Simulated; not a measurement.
# SnI, PBE: a self-consistent calculation at fixed positions

Program: an electronic-structure code (development build), plane waves with its own PAW datasets. The cell is a known structure type with other elements put in, then strained and with its atoms displaced. It was generated, and needn't be a real material.

## Input

Lengths are in Å, energies in eV and positions fractional. Keys for the starting density, mixing and convergence are left out.

```yaml
crystal:
  lattice:
    - [0.052251, 3.240924, 3.102057]
    - [3.424317, 0.042237, 3.11207]
    - [3.451114, 3.277735, 0.01544]
  atoms:
    - { symbol: Sn, position: [0.964631, 0.899792, 0.070844] }
    - { symbol: I, position: [0.488289, 0.480887, 0.515825] }
kpoints:
  mp_grid: { grid: [5, 5, 5], shift: [0.5, 0.5, 0.5] }
magnetization:
  spin_polarized: false
scf:
  occupations: { method: fermi_dirac }
  lower_state_search: "off"
hamiltonian:
  pseudopotentials: { kind: paw }
  xc: pbe
basis:
  ecutwfc: 420
```

## Result

- Free energy: -13536.5914 eV per cell, -6768.2957 eV per atom (its zero depends on the PAW datasets)
- Energy extrapolated to zero smearing: -13536.5650 eV per cell
- Valence electrons: 31
- k-points at the start of the run: 63
- Spin: not polarised

Electrons near each atom are the smooth valence density's integral over a sphere (radii in Å: Sn 1.40, I 1.40). The spheres may overlap, only waves up to 11 Å⁻¹ are summed, and the values aren't ionic charges.

| Atom | Electrons |
|---|---|
| Sn 1 | 12.12 |
| I 2 | 15.09 |

Long-wave Fourier components of the smooth valence density, as its integral over the cell times exp(-iG·r), in electrons:

| h k l | d, Å | Re | Im |
|---|---|---|---|
| 1 1 1 | 3.784 | -3.03 | 2.67 |
| 0 0 1 | 3.760 | -3.20 | -2.93 |
| 0 1 0 | 3.723 | -4.05 | 4.16 |
| 1 0 0 | 3.708 | -2.50 | 1.22 |
| 0 1 1 | 3.411 | 19.9 | 1.87 |
| 1 0 1 | 3.237 | 19.1 | -2.17 |
| 1 1 0 | 3.099 | 15.7 | 8.25 |
| 1 1 2 | 2.377 | 14.5 | -0.28 |
| 1 -1 0 | 2.321 | 13.5 | -2.85 |
| 1 2 1 | 2.303 | 10.7 | 6.99 |
| 1 0 -1 | 2.285 | 12.4 | 5.12 |
| 2 1 1 | 2.241 | 12.3 | 4.80 |
| 0 1 -1 | 2.237 | 10.1 | 6.90 |
| 1 2 2 | 2.046 | -2.15 | 2.26 |

This state isn't known to be the ground state.
